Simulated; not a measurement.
# Be2LuB2, HSE06: a self-consistent calculation at fixed positions

Program: an electronic-structure code (development build), plane waves with its own PAW datasets. The cell is a known structure type with other elements put in, at an estimated volume. It was generated, and needn't be a real material.

## Input

Lengths are in Å, energies in eV and positions fractional. Keys for the starting density, mixing and convergence are left out.

```yaml
crystal:
  lattice:
    - [0.0, 3.363299, 0.0]
    - [3.363299, 0.0, 0.0]
    - [1.68165, 1.68165, -4.463893]
  atoms:
    - { symbol: Be, position: [0.75, 0.25, 0.5] }
    - { symbol: Be, position: [0.25, 0.75, 0.5] }
    - { symbol: Lu, position: [0.0, 0.0, 0.0] }
    - { symbol: B, position: [0.375, 0.375, 0.25] }
    - { symbol: B, position: [0.625, 0.625, 0.75] }
kpoints:
  mp_grid: { grid: [3, 3, 2], shift: [0, 0, 0] }
magnetization:
  spin_polarized: false
scf:
  occupations: { method: fermi_dirac }
hamiltonian:
  pseudopotentials: { kind: paw }
  xc: hse06
basis:
  ecutwfc: 420
```

## Result

The hybrid ran on the mesh above. Its free energy and density were then corrected to a 6×6×4 mesh, by adding the change that a PBE run showed between the two meshes.

- Free energy: -15231.6787 eV per cell, -3046.3357 eV per atom (its zero depends on the PAW datasets)
- Valence electrons: 35
- k-points at the start of the run: 8
- Spin: not polarised

Electrons near each atom are the smooth valence density's integral over a sphere (radii in Å: Be 1.31, Lu 1.40, B 1.15). The spheres may overlap, only waves up to 11 Å⁻¹ are summed, and the values aren't ionic charges.

| Atom | Electrons |
|---|---|
| Be 1 | 2.58 |
| Be 2 | 2.58 |
| Lu 3 | 23.13 |
| B 4 | 2.86 |
| B 5 | 2.86 |

Long-wave Fourier components of the smooth valence density, as its integral over the cell times exp(-iG·r), in electrons:

| h k l | d, Å | Re | Im |
|---|---|---|---|
| 0 0 1 | 4.464 | 18.3 | 0.00 |
| 0 1 0 | 3.147 | 15.5 | 0.00 |
| 1 0 0 | 3.147 | 15.5 | 0.00 |
| 0 1 1 | 3.147 | 15.5 | 0.00 |
| 1 0 1 | 3.147 | 15.5 | 0.00 |
| 1 1 1 | 2.378 | 15.7 | 0.00 |
| 1 -1 0 | 2.378 | 15.7 | 0.00 |
| 0 0 2 | 2.232 | 12.8 | 0.00 |
| 0 1 -1 | 2.229 | 15.0 | 0.00 |
| 1 0 -1 | 2.229 | 15.0 | 0.00 |
| 0 1 2 | 2.229 | 15.0 | 0.00 |
| 1 0 2 | 2.229 | 15.0 | 0.00 |
| 1 1 0 | 2.099 | 13.4 | 0.00 |
| 1 1 2 | 2.099 | 13.4 | 0.00 |

This state isn't known to be the ground state.
